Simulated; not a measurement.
# H3LiNi, PBE: a self-consistent calculation at fixed positions

Program: an electronic-structure code (development build), plane waves with its own PAW datasets. The cell is a known structure type with other elements put in, at an estimated volume. It was generated, and needn't be a real material.

## Input

Lengths are in Å, energies in eV and positions fractional. Keys for the starting density, mixing and convergence are left out.

```yaml
crystal:
  lattice:
    - [3.23525, 0.0, 0.0]
    - [0.0, 3.23525, 0.0]
    - [0.0, 0.0, 3.23525]
  atoms:
    - { symbol: H, position: [0.5, 0.0, 0.0] }
    - { symbol: H, position: [0.0, 0.5, 0.0] }
    - { symbol: H, position: [0.0, 0.0, 0.5] }
    - { symbol: Li, position: [0.5, 0.5, 0.5] }
    - { symbol: Ni, position: [0.0, 0.0, 0.0] }
kpoints:
  mp_grid: { grid: [6, 6, 6], shift: [0.0, 0.0, 0.0] }
magnetization:
  spin_polarized: false
scf:
  occupations: { method: fermi_dirac, width: 0.0239 }
  lower_state_search: "off"
hamiltonian:
  pseudopotentials: { kind: paw }
  xc: pbe
basis:
  ecutwfc: 420
```

## Result

- Free energy: -6093.2779 eV per cell, -1218.6556 eV per atom (its zero depends on the PAW datasets)
- Energy extrapolated to zero smearing: -6093.2771 eV per cell
- Valence electrons: 24
- k-points at the start of the run: 20
- Spin: not polarised

Electrons near each atom are the smooth valence density's integral over a sphere (radii in Å: H 0.66, Li 1.40, Ni 1.38). The spheres may overlap, only waves up to 11 Å⁻¹ are summed, and the values aren't ionic charges.

| Atom | Electrons |
|---|---|
| H 1 | 0.71 |
| H 2 | 0.71 |
| H 3 | 0.71 |
| Li 4 | 2.77 |
| Ni 5 | 18.26 |

Long-wave Fourier components of the smooth valence density, as its integral over the cell times exp(-iG·r), in electrons:

| h k l | d, Å | Re | Im |
|---|---|---|---|
| 0 0 1 | 3.235 | 12.9 | 0.00 |
| 0 1 0 | 3.235 | 12.9 | 0.00 |
| 1 0 0 | 3.235 | 12.9 | 0.00 |
| 0 1 1 | 2.288 | 12.6 | 0.00 |
| 0 1 -1 | 2.288 | 12.6 | 0.00 |
| 1 0 1 | 2.288 | 12.6 | 0.00 |
| 1 0 -1 | 2.288 | 12.6 | 0.00 |
| 1 1 0 | 2.288 | 12.6 | 0.00 |
| 1 -1 0 | 2.288 | 12.6 | 0.00 |
| 1 1 1 | 1.868 | 7.24 | 0.00 |
| 1 1 -1 | 1.868 | 7.24 | 0.00 |
| 1 -1 1 | 1.868 | 7.24 | 0.00 |
| 1 -1 -1 | 1.868 | 7.24 | 0.00 |
| 0 0 2 | 1.618 | 10.7 | 0.00 |

This state isn't known to be the ground state.
